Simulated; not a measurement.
# As2, a composed functional: a self-consistent calculation at fixed positions

Program: an electronic-structure code (development build), plane waves with its own PAW datasets. The system is an isolated atom, molecule or cluster in a periodic box.

## Input

Lengths are in Å, energies in eV and positions fractional. Keys for the starting density, mixing and convergence are left out.

```yaml
crystal:
  lattice:
    - [10.808132, 0.0, 0.0]
    - [0.0, 10.808132, 0.0]
    - [0.0, 0.0, 10.808132]
  atoms:
    - { symbol: As, position: [0.5, 0.5, 0.410701743], spin: 1.0 }
    - { symbol: As, position: [0.5, 0.5, 0.589298257], spin: 1.0 }
kpoints:
  mp_grid: { grid: [1, 1, 1], shift: [0.0, 0.0, 0.0] }
magnetization:
  spin_polarized: true
scf:
  occupations: { method: fermi_dirac, width: 0.036 }
hamiltonian:
  pseudopotentials: { kind: paw }
  xc: { exchange: rpw86, correlation: none }
basis:
  ecutwfc: 420
```

## Result

- Free energy: -9688.4811 eV per cell, -4844.2406 eV per atom (its zero depends on the PAW datasets)
- Energy extrapolated to zero smearing: -9688.4811 eV per cell
- Valence electrons: 30
- k-points at the start of the run: 1
- Spin: collinear, with every site's spin moment under 0.01 μB

Electrons near each atom are the smooth valence density's integral over a sphere (radii in Å: As 1.40). The spheres may overlap, only waves up to 11 Å⁻¹ are summed, and the values aren't ionic charges.

| Atom | Electrons |
|---|---|
| As 1 | 14.34 |
| As 2 | 14.34 |

Long-wave Fourier components of the smooth valence density, as its integral over the cell times exp(-iG·r), in electrons:

| h k l | d, Å | Re | Im |
|---|---|---|---|
| 0 0 1 | 10.808 | -24.4 | 0.00 |
| 0 1 0 | 10.808 | -28.9 | 0.00 |
| 1 0 0 | 10.808 | -28.9 | 0.00 |
| 0 1 1 | 7.643 | 23.5 | 0.00 |
| 0 1 -1 | 7.643 | 23.5 | 0.00 |
| 1 0 1 | 7.643 | 23.5 | 0.00 |
| 1 0 -1 | 7.643 | 23.5 | 0.00 |
| 1 1 0 | 7.643 | 27.8 | 0.00 |
| 1 -1 0 | 7.643 | 27.8 | 0.00 |
| 1 1 1 | 6.240 | -22.7 | 0.00 |
| 1 1 -1 | 6.240 | -22.7 | 0.00 |
| 1 -1 1 | 6.240 | -22.7 | 0.00 |
| 1 -1 -1 | 6.240 | -22.7 | 0.00 |
| 0 0 2 | 5.404 | 11.3 | 0.00 |

This state isn't known to be the ground state.
